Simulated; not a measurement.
# P4Ba4Pd2, r2SCAN: a self-consistent calculation at fixed positions

Program: an electronic-structure code (development build), plane waves with its own PAW datasets. The cell is a known structure type with other elements put in, at an estimated volume. It was generated, and needn't be a real material.

## Input

Lengths are in Å, energies in eV and positions fractional. Keys for the starting density, mixing and convergence are left out.

```yaml
crystal:
  lattice:
    - [6.353981, 0.0, 0.0]
    - [3.17699, -6.947886, 0.0]
    - [0.0, 0.0, -5.899054]
  atoms:
    - { symbol: P, position: [0.2822, 0.7764, 0.75] }
    - { symbol: P, position: [0.7178, 0.2236, 0.25] }
    - { symbol: P, position: [0.0586, 0.2236, 0.25] }
    - { symbol: P, position: [0.9414, 0.7764, 0.75] }
    - { symbol: Ba, position: [0.4194, 0.1612, 0.75] }
    - { symbol: Ba, position: [0.5806, 0.8388, 0.25] }
    - { symbol: Pd, position: [0.0, 0.0, 0.0] }
    - { symbol: Pd, position: [0.0, 0.0, 0.5] }
    - { symbol: Ba, position: [0.7118, 0.5764, 0.75] }
    - { symbol: Ba, position: [0.2882, 0.4236, 0.25] }
kpoints:
  mp_grid: { grid: [3, 3, 3], shift: [0.0, 0.5, 0.5] }
magnetization:
  spin_polarized: false
scf:
  occupations: { method: fermi_dirac }
  lower_state_search: "off"
hamiltonian:
  pseudopotentials: { kind: paw }
  xc: r2scan
basis:
  ecutwfc: 500
```

## Result

- Free energy: -40869.2367 eV per cell, -4086.9237 eV per atom (its zero depends on the PAW datasets)
- Energy extrapolated to zero smearing: -40869.1635 eV per cell
- Valence electrons: 96
- k-points at the start of the run: 8
- Spin: not polarised

Electrons near each atom are the smooth valence density's integral over a sphere (radii in Å: P 1.39, Ba 1.40, Pd 1.40). The spheres may overlap, only waves up to 11 Å⁻¹ are summed, and the values aren't ionic charges.

| Atom | Electrons |
|---|---|
| P 1 | 5.01 |
| P 2 | 5.01 |
| P 3 | 5.01 |
| P 4 | 5.01 |
| Ba 5 | 7.40 |
| Ba 6 | 7.40 |
| Pd 7 | 17.57 |
| Pd 8 | 17.57 |
| Ba 9 | 7.70 |
| Ba 10 | 7.70 |

Long-wave Fourier components of the smooth valence density, as its integral over the cell times exp(-iG·r), in electrons:

| h k l | d, Å | Re | Im |
|---|---|---|---|
| 0 1 0 | 6.948 | 30.2 | 0.00 |
| 1 0 0 | 5.779 | 21.6 | 0.00 |
| 1 1 0 | 5.779 | 21.6 | 0.00 |
| 0 1 1 | 4.497 | -8.68 | 0.00 |
| 0 1 -1 | 4.497 | 8.68 | 0.00 |
| 1 0 1 | 4.128 | -1.88 | 0.00 |
| 1 0 -1 | 4.128 | 1.88 | 0.00 |
| 1 1 1 | 4.128 | 1.88 | 0.00 |
| 1 1 -1 | 4.128 | -1.88 | 0.00 |
| 1 2 0 | 3.743 | 30.2 | 0.00 |
| 1 -1 0 | 3.743 | 30.2 | 0.00 |
| 0 2 0 | 3.474 | 18.0 | 0.00 |
| 2 1 0 | 3.177 | 34.2 | 0.00 |
| 1 2 1 | 3.160 | -16.1 | 0.00 |

This state isn't known to be the ground state.
